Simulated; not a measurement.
# Pd8S8, a composed functional: a self-consistent calculation at fixed positions

Program: an electronic-structure code (development build), plane waves with its own PAW datasets. The cell is strained, with displaced atoms. It was generated, and needn't be a real material.

## Input

Lengths are in Å, energies in eV and positions fractional. Keys for the starting density, mixing and convergence are left out.

```yaml
crystal:
  lattice:
    - [6.729869, 0.061235, 0.0831]
    - [0.061235, 6.631206, 0.046869]
    - [0.08542, 0.048178, 6.780887]
  atoms:
    - { symbol: Pd, position: [0.479533, 0.249127, 0.966676] }
    - { symbol: Pd, position: [0.743776, 0.493464, 0.497779] }
    - { symbol: Pd, position: [0.494034, 0.747515, 0.014305] }
    - { symbol: Pd, position: [0.259099, 0.516596, 0.475727] }
    - { symbol: Pd, position: [0.002896, 0.013681, 0.2639] }
    - { symbol: Pd, position: [0.995194, 0.997544, 0.759804] }
    - { symbol: Pd, position: [0.997447, 0.506351, 0.004531] }
    - { symbol: Pd, position: [0.493214, 0.989666, 0.490038] }
    - { symbol: S, position: [0.162902, 0.338601, 0.229286] }
    - { symbol: S, position: [0.670765, 0.208578, 0.720021] }
    - { symbol: S, position: [0.7585, 0.676487, 0.208036] }
    - { symbol: S, position: [0.311164, 0.764592, 0.691857] }
    - { symbol: S, position: [0.805042, 0.652399, 0.774083] }
    - { symbol: S, position: [0.308207, 0.798562, 0.260359] }
    - { symbol: S, position: [0.198299, 0.32208, 0.772438] }
    - { symbol: S, position: [0.688322, 0.187236, 0.265818] }
kpoints:
  mp_grid: { grid: [3, 3, 3], shift: [0.5, 0.0, 0.0] }
magnetization:
  spin_polarized: false
scf:
  occupations: { method: gaussian, width: 0.0251 }
  lower_state_search: "off"
hamiltonian:
  pseudopotentials: { kind: paw }
  xc: { exchange: r2scan, correlation: pbe }
basis:
  ecutwfc: 500
```

## Result

- Free energy: -63132.4393 eV per cell, -3945.7775 eV per atom (its zero depends on the PAW datasets)
- Energy extrapolated to zero smearing: -63132.4393 eV per cell
- Valence electrons: 192
- k-points at the start of the run: 14
- Spin: not polarised

Electrons near each atom are the smooth valence density's integral over a sphere (radii in Å: Pd 1.40, S 1.32). The spheres may overlap, only waves up to 11 Å⁻¹ are summed, and the values aren't ionic charges.

| Atom | Electrons |
|---|---|
| Pd 1 | 17.41 |
| Pd 2 | 17.41 |
| Pd 3 | 17.50 |
| Pd 4 | 17.59 |
| Pd 5 | 17.13 |
| Pd 6 | 16.98 |
| Pd 7 | 17.62 |
| Pd 8 | 17.33 |
| S 9 | 5.65 |
| S 10 | 5.55 |
| S 11 | 5.49 |
| S 12 | 5.45 |
| S 13 | 5.50 |
| S 14 | 5.68 |
| S 15 | 5.40 |
| S 16 | 5.34 |

Long-wave Fourier components of the smooth valence density, as its integral over the cell times exp(-iG·r), in electrons:

| h k l | d, Å | Re | Im |
|---|---|---|---|
| 0 0 1 | 6.779 | -0.80 | -2.50 |
| 1 0 0 | 6.728 | -3.17 | -2.50 |
| 0 1 0 | 6.630 | -4.88 | 1.70 |
| 1 0 1 | 4.835 | 1.62 | -1.49 |
| 0 1 1 | 4.773 | 1.07 | -0.62 |
| 1 1 0 | 4.765 | -0.92 | -3.29 |
| 1 0 -1 | 4.717 | 5.43 | 0.64 |
| 0 1 -1 | 4.707 | -6.58 | -1.46 |
| 1 -1 0 | 4.680 | -4.78 | 2.53 |
| 1 1 1 | 3.950 | -15.1 | 2.07 |
| 1 -1 1 | 3.865 | 14.4 | 1.27 |
| 1 1 -1 | 3.849 | -3.30 | 0.93 |
| 1 -1 -1 | 3.838 | -2.89 | -3.20 |
| 0 0 2 | 3.389 | 26.1 | 8.86 |

This state isn't known to be the ground state.
